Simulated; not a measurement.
# Sb2Be2Na2, a composed functional: a self-consistent calculation at fixed positions

Program: an electronic-structure code (development build), plane waves with its own PAW datasets. The cell is strained, with displaced atoms. It was generated, and needn't be a real material.

## Input

Lengths are in Å, energies in eV and positions fractional. Keys for the starting density, mixing and convergence are left out.

```yaml
crystal:
  lattice:
    - [4.163031, -0.010097, -0.001476]
    - [-2.090259, 3.593578, -0.004123]
    - [-0.003319, -0.012624, 9.380802]
  atoms:
    - { symbol: Sb, position: [0.335656, 0.639613, 0.229532] }
    - { symbol: Sb, position: [0.681446, 0.330442, 0.735993] }
    - { symbol: Be, position: [0.33831, 0.662004, 0.743592] }
    - { symbol: Be, position: [0.650261, 0.264568, 0.238718] }
    - { symbol: Na, position: [0.041695, 0.015936, 0.014566] }
    - { symbol: Na, position: [0.989776, 0.022806, 0.509394] }
kpoints:
  mp_grid: { grid: [5, 5, 2], shift: [0.5, 0.5, 0.5] }
magnetization:
  spin_polarized: false
scf:
  occupations: { method: fermi_dirac }
  lower_state_search: "off"
hamiltonian:
  pseudopotentials: { kind: paw }
  xc:
    exchange: { pbe: { weight: 1.0, kappa: 0.844, mu: 0.2411 } }
    correlation: lyp
basis:
  ecutwfc: 420
```

## Result

- Free energy: -16168.2541 eV per cell, -2694.7090 eV per atom (its zero depends on the PAW datasets)
- Energy extrapolated to zero smearing: -16168.2538 eV per cell
- Valence electrons: 52
- k-points at the start of the run: 25
- Spin: not polarised

Electrons near each atom are the smooth valence density's integral over a sphere (radii in Å: Sb 1.40, Be 1.31, Na 1.40). The spheres may overlap, only waves up to 11 Å⁻¹ are summed, and the values aren't ionic charges.

| Atom | Electrons |
|---|---|
| Sb 1 | 13.36 |
| Sb 2 | 13.34 |
| Be 3 | 1.86 |
| Be 4 | 1.89 |
| Na 5 | 8.25 |
| Na 6 | 8.23 |

Long-wave Fourier components of the smooth valence density, as the integral over the cell of the density times exp(-iG·r), in electrons:

| h k l | d, Å | Re | Im |
|---|---|---|---|
| 0 0 1 | 9.381 | 0.60 | -0.21 |
| 0 0 2 | 4.690 | -10.5 | -7.71 |
| 1 -1 0 | 3.609 | 3.41 | 1.95 |
| 1 0 0 | 3.594 | 3.44 | -0.90 |
| 0 1 0 | 3.588 | 2.02 | -2.94 |
| 1 -1 1 | 3.369 | 15.8 | -3.29 |
| 1 -1 -1 | 3.367 | -15.6 | 1.83 |
| 1 0 -1 | 3.358 | 15.6 | -4.78 |
| 0 1 -1 | 3.355 | -15.0 | 0.99 |
| 1 0 1 | 3.353 | -16.7 | -3.29 |
| 0 1 1 | 3.349 | 14.3 | 2.87 |
| 0 0 3 | 3.127 | -1.27 | -1.01 |
| 1 -1 2 | 2.861 | 21.8 | -1.07 |
| 1 -1 -2 | 2.859 | 20.2 | -0.62 |

This state isn't known to be the ground state.
